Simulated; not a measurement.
# AlAs, r2SCAN0: a self-consistent calculation at fixed positions

Program: an electronic-structure code (development build), plane waves with its own PAW datasets. The cell matches entry 1540257 of the Crystallography Open Database, at 0.987 times its volume per atom.

## Input

Lengths are in Å, energies in eV and positions fractional. Keys for the starting density, mixing and convergence are left out.

```yaml
crystal:
  lattice:
    - [0.0, 2.81764, 2.81764]
    - [2.81764, 0.0, 2.81764]
    - [2.81764, 2.81764, 0.0]
  atoms:
    - { symbol: Al, position: [0.0, 0.0, 0.0] }
    - { symbol: As, position: [0.25, 0.25, 0.25] }
kpoints:
  mp_grid: { grid: [3, 3, 3], shift: [0, 0, 0] }
magnetization:
  spin_polarized: false
scf:
  occupations: { method: cold, width: 0.0296 }
hamiltonian:
  pseudopotentials: { kind: paw }
  xc: r2scan0
basis:
  ecutwfc: 500
```

## Result

The hybrid ran on the mesh above. Its free energy and density were then corrected to a 6×6×6 mesh, by adding the change that an r2SCAN run showed between the two meshes.

- Free energy: -5405.3237 eV per cell, -2702.6619 eV per atom (its zero depends on the PAW datasets)
- Valence electrons: 18
- k-points at the start of the run: 4
- Spin: not polarised

Electrons near each atom are the smooth valence density's integral over a sphere (radii in Å: Al 1.40, As 1.40). The spheres may overlap, only waves up to 11 Å⁻¹ are summed, and the values aren't ionic charges.

| Atom | Electrons |
|---|---|
| Al 1 | 2.21 |
| As 2 | 14.38 |

Long-wave Fourier components of the smooth valence density, as its integral over the cell times exp(-iG·r), in electrons:

| h k l | d, Å | Re | Im |
|---|---|---|---|
| 0 0 1 | 3.253 | 0.64 | -10.7 |
| 0 1 0 | 3.253 | 0.64 | -10.7 |
| 1 0 0 | 3.253 | 0.64 | -10.7 |
| 1 1 1 | 3.253 | 0.64 | 10.7 |
| 0 1 1 | 2.818 | -9.34 | 0.00 |
| 1 0 1 | 2.818 | -9.34 | 0.00 |
| 1 1 0 | 2.818 | -9.34 | 0.00 |
| 0 1 -1 | 1.992 | 6.96 | 0.00 |
| 1 0 -1 | 1.992 | 6.96 | 0.00 |
| 1 1 2 | 1.992 | 6.96 | 0.00 |
| 1 2 1 | 1.992 | 6.96 | 0.00 |
| 1 -1 0 | 1.992 | 6.96 | 0.00 |
| 2 1 1 | 1.992 | 6.96 | 0.00 |
| 0 1 2 | 1.699 | -0.21 | 5.86 |

This state isn't known to be the ground state.
